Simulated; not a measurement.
# Ti, a composed functional: a self-consistent calculation at fixed positions

Program: an electronic-structure code (development build), plane waves with its own PAW datasets. The cell is a known structure type with other elements put in, at an estimated volume. It was generated, and needn't be a real material.

## Input

Lengths are in Å, energies in eV and positions fractional. Keys for the starting density, mixing and convergence are left out.

```yaml
crystal:
  lattice:
    - [-1.630623, 1.630623, 1.345212]
    - [1.630623, -1.630623, 1.345212]
    - [1.630623, 1.630623, -1.345212]
  atoms:
    - { symbol: Ti, position: [0.0, 0.0, 0.0] }
kpoints:
  mp_grid: { grid: [8, 8, 8], shift: [0.0, 0.0, 0.0] }
magnetization:
  spin_polarized: false
scf:
  occupations: { method: fermi_dirac, width: 0.0425 }
  lower_state_search: "off"
hamiltonian:
  pseudopotentials: { kind: paw }
  xc: { exchange: r2scan, correlation: pbe }
basis:
  ecutwfc: 500
```

## Result

- Free energy: -2503.7636 eV per cell, -2503.7636 eV per atom (its zero depends on the PAW datasets)
- Energy extrapolated to zero smearing: -2503.7588 eV per cell
- Valence electrons: 12
- k-points at the start of the run: 59
- Spin: not polarised

Electrons near each atom are the smooth valence density's integral over a sphere (radii in Å: Ti 1.40). The spheres may overlap, only waves up to 11 Å⁻¹ are summed, and the values aren't ionic charges.

| Atom | Electrons |
|---|---|
| Ti 1 | 11.33 |

Long-wave Fourier components of the smooth valence density, as its integral over the cell times exp(-iG·r), in electrons:

| h k l | d, Å | Re | Im |
|---|---|---|---|
| 1 -1 0 | 2.306 | 5.66 | 0.00 |
| 0 0 1 | 2.306 | 5.66 | 0.00 |
| 0 1 0 | 2.075 | 5.03 | 0.00 |
| 0 1 -1 | 2.075 | 5.03 | 0.00 |
| 1 0 0 | 2.075 | 5.03 | 0.00 |
| 1 0 -1 | 2.075 | 5.03 | 0.00 |
| 1 -1 -1 | 1.631 | 3.60 | 0.00 |
| 1 -1 1 | 1.631 | 3.60 | 0.00 |
| 1 1 -1 | 1.345 | 2.35 | 0.00 |
| 0 1 1 | 1.282 | 2.03 | 0.00 |
| 0 1 -2 | 1.282 | 2.03 | 0.00 |
| 1 0 1 | 1.282 | 2.03 | 0.00 |
| 1 0 -2 | 1.282 | 2.03 | 0.00 |
| 1 -2 0 | 1.282 | 2.03 | 0.00 |

This state isn't known to be the ground state.
